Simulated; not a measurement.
# Cu2O4Rb2, PBE: a self-consistent calculation at fixed positions

Program: an electronic-structure code (development build), plane waves with its own PAW datasets. The cell is strained, with displaced atoms. It was generated, and needn't be a real material.

## Input

Lengths are in Å, energies in eV and positions fractional. Keys for the starting density, mixing and convergence are left out.

```yaml
crystal:
  lattice:
    - [4.6335, -0.023819, -0.028387]
    - [2.346699, -5.978574, -0.107734]
    - [0.032247, -0.084513, -5.37975]
  atoms:
    - { symbol: Cu, position: [0.996435, 0.987287, 0.737972] }
    - { symbol: Cu, position: [0.981321, 0.994291, 0.258139] }
    - { symbol: O, position: [0.10751, 0.794879, 0.983574] }
    - { symbol: O, position: [0.902622, 0.212826, 0.489869] }
    - { symbol: O, position: [0.904704, 0.200564, 0.989775] }
    - { symbol: O, position: [0.096557, 0.801396, 0.514896] }
    - { symbol: Rb, position: [0.298252, 0.36796, 0.748618] }
    - { symbol: Rb, position: [0.656101, 0.630436, 0.254316] }
kpoints:
  mp_grid: { grid: [4, 3, 4], shift: [0.5, 0.0, 0.5] }
magnetization:
  spin_polarized: false
scf:
  occupations: { method: fermi_dirac }
  lower_state_search: "off"
hamiltonian:
  pseudopotentials: { kind: paw }
  xc: pbe
basis:
  ecutwfc: 420
```

## Result

- Free energy: -22052.0195 eV per cell, -2756.5024 eV per atom (its zero depends on the PAW datasets)
- Energy extrapolated to zero smearing: -22052.0138 eV per cell
- Valence electrons: 80
- k-points at the start of the run: 24
- Spin: not polarised

Electrons near each atom are the smooth valence density's integral over a sphere (radii in Å: Cu 1.40, O 0.95, Rb 1.40). The spheres may overlap, only waves up to 11 Å⁻¹ are summed, and the values aren't ionic charges.

| Atom | Electrons |
|---|---|
| Cu 1 | 20.53 |
| Cu 2 | 19.78 |
| O 3 | 5.66 |
| O 4 | 5.62 |
| O 5 | 5.59 |
| O 6 | 5.79 |
| Rb 7 | 7.51 |
| Rb 8 | 7.50 |

Long-wave Fourier components of the smooth valence density, as the integral over the cell of the density times exp(-iG·r), in electrons:

| h k l | d, Å | Re | Im |
|---|---|---|---|
| 0 1 0 | 5.964 | 31.6 | 1.83 |
| 0 0 1 | 5.378 | -2.39 | 1.08 |
| 1 1 0 | 4.333 | 44.8 | 2.95 |
| 1 0 0 | 4.304 | 44.7 | 1.23 |
| 0 1 1 | 4.058 | 4.98 | 0.25 |
| 0 1 -1 | 3.933 | -8.20 | -0.30 |
| 1 1 1 | 3.412 | -10.4 | -0.52 |
| 1 0 -1 | 3.361 | -12.6 | -2.53 |
| 1 0 1 | 3.360 | 8.58 | 1.54 |
| 1 1 -1 | 3.338 | 7.01 | 0.45 |
| 1 2 0 | 3.032 | 29.5 | 6.84 |
| 1 -1 0 | 3.003 | 30.6 | 1.43 |
| 0 2 0 | 2.982 | 12.6 | 3.78 |
| 0 0 2 | 2.689 | -17.7 | 0.62 |

This state isn't known to be the ground state.
